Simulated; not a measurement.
# Ga2CaAl2, RPBE: a self-consistent calculation at fixed positions

Program: an electronic-structure code (development build), plane waves with its own PAW datasets. The cell matches entry 8104451 of the Crystallography Open Database, at 1.016 times its volume per atom.

## Input

Lengths are in Å, energies in eV and positions fractional. Keys for the starting density, mixing and convergence are left out.

```yaml
crystal:
  lattice:
    - [-2.15057647, 2.15057647, 5.5373071]
    - [2.15057647, -2.15057647, 5.5373071]
    - [2.15057647, 2.15057647, -5.5373071]
  atoms:
    - { symbol: Ga, position: [0.38767, 0.38767, 0.0] }
    - { symbol: Ga, position: [0.61233, 0.61233, 0.0] }
    - { symbol: Ca, position: [0.0, 0.0, 0.0] }
    - { symbol: Al, position: [0.75, 0.25, 0.5] }
    - { symbol: Al, position: [0.25, 0.75, 0.5] }
kpoints:
  mp_grid: { grid: [5, 5, 6], shift: [0.5, 0.5, 0.5] }
magnetization:
  spin_polarized: false
scf:
  occupations: { method: cold, width: 0.0189 }
  lower_state_search: "off"
hamiltonian:
  pseudopotentials: { kind: paw }
  xc: rpbe
basis:
  ecutwfc: 420
```

## Result

- Free energy: -10480.8565 eV per cell, -2096.1713 eV per atom (its zero depends on the PAW datasets)
- Energy extrapolated to zero smearing: -10480.8565 eV per cell
- Valence electrons: 42
- k-points at the start of the run: 45
- Spin: not polarised

Electrons near each atom are the smooth valence density's integral over a sphere (radii in Å: Ga 1.40, Ca 1.40, Al 1.40). The spheres may overlap, only waves up to 11 Å⁻¹ are summed, and the values aren't ionic charges.

| Atom | Electrons |
|---|---|
| Ga 1 | 12.21 |
| Ga 2 | 12.21 |
| Ca 3 | 8.37 |
| Al 4 | 2.05 |
| Al 5 | 2.05 |

Long-wave Fourier components of the smooth valence density, as its integral over the cell times exp(-iG·r), in electrons:

| h k l | d, Å | Re | Im |
|---|---|---|---|
| 1 1 -1 | 5.537 | 7.92 | 0.00 |
| 1 0 -1 | 4.009 | -9.04 | 0.00 |
| 0 1 0 | 4.009 | -9.03 | 0.00 |
| 0 1 -1 | 4.009 | -9.04 | 0.00 |
| 1 0 0 | 4.009 | -9.03 | 0.00 |
| 0 0 1 | 3.041 | 22.9 | 0.00 |
| 1 -1 0 | 3.041 | 22.9 | 0.00 |
| 2 1 -2 | 2.801 | 14.4 | 0.00 |
| 1 2 -2 | 2.801 | 14.4 | 0.00 |
| 1 2 -1 | 2.801 | 14.4 | 0.00 |
| 2 1 -1 | 2.801 | 14.4 | 0.00 |
| 2 2 -2 | 2.769 | -10.7 | 0.00 |
| 0 2 -1 | 2.666 | 8.14 | 0.00 |
| 1 1 0 | 2.666 | 8.14 | 0.00 |

This state isn't known to be the ground state.
